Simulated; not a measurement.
# Cd5Lu2, a composed functional: a self-consistent calculation at fixed positions

Program: an electronic-structure code (development build), plane waves with its own PAW datasets. The cell is a crystal's, with a point defect. It was generated, and needn't be a real material.

## Input

Lengths are in Å, energies in eV and positions fractional. Keys for the starting density, mixing and convergence are left out.

```yaml
crystal:
  lattice:
    - [3.49949, 5.202568, -0.003239]
    - [3.609013, -5.276923, -0.060966]
    - [0.042902, -0.026188, -4.799824]
  atoms:
    - { symbol: Cd, position: [0.289718, 0.048788, 0.71337] }
    - { symbol: Cd, position: [0.109985, 0.304901, 0.260928] }
    - { symbol: Cd, position: [0.893016, 0.675812, 0.784553] }
    - { symbol: Lu, position: [0.33347, 0.581566, 0.762545] }
    - { symbol: Lu, position: [0.648117, 0.36807, 0.261756] }
    - { symbol: Cd, position: [0.810428, 0.16622, 0.739511] }
    - { symbol: Cd, position: [0.169873, 0.811642, 0.234684] }
kpoints:
  mp_grid: { grid: [3, 3, 4], shift: [0.0, 0.5, 0.5] }
magnetization:
  spin_polarized: false
scf:
  occupations: { method: fermi_dirac, width: 0.0174 }
  lower_state_search: "off"
hamiltonian:
  pseudopotentials: { kind: paw }
  xc: { exchange: pbe, correlation: pbe }
basis:
  ecutwfc: 420
```

## Result

- Free energy: -70737.0444 eV per cell, -10105.2921 eV per atom (its zero depends on the PAW datasets)
- Energy extrapolated to zero smearing: -70737.0410 eV per cell
- Valence electrons: 150
- k-points at the start of the run: 18
- Spin: not polarised

Electrons near each atom are the smooth valence density's integral over a sphere (radii in Å: Cd 1.40, Lu 1.40). The spheres may overlap, only waves up to 11 Å⁻¹ are summed, and the values aren't ionic charges.

| Atom | Electrons |
|---|---|
| Cd 1 | 18.87 |
| Cd 2 | 18.86 |
| Cd 3 | 18.89 |
| Lu 4 | 22.79 |
| Lu 5 | 22.77 |
| Cd 6 | 18.77 |
| Cd 7 | 18.85 |

Long-wave Fourier components of the smooth valence density, as its integral over the cell times exp(-iG·r), in electrons:

| h k l | d, Å | Re | Im |
|---|---|---|---|
| 0 1 0 | 5.939 | -15.7 | -10.6 |
| 1 0 0 | 5.825 | 14.1 | -17.9 |
| 1 -1 0 | 5.239 | -14.9 | -17.4 |
| 0 0 1 | 4.799 | -0.75 | 16.1 |
| 0 1 1 | 3.771 | -24.2 | 19.8 |
| 1 0 1 | 3.720 | 2.81 | -2.17 |
| 0 1 -1 | 3.695 | 14.4 | -1.73 |
| 1 0 -1 | 3.688 | 3.27 | 5.01 |
| 1 -1 -1 | 3.558 | 17.4 | -2.39 |
| 1 1 0 | 3.553 | 29.9 | -2.39 |
| 1 -1 1 | 3.520 | -17.1 | 2.84 |
| 1 -2 0 | 3.160 | -26.1 | -13.4 |
| 2 -1 0 | 3.109 | 12.7 | -1.84 |
| 0 2 0 | 2.969 | -16.1 | -9.54 |

This state isn't known to be the ground state.
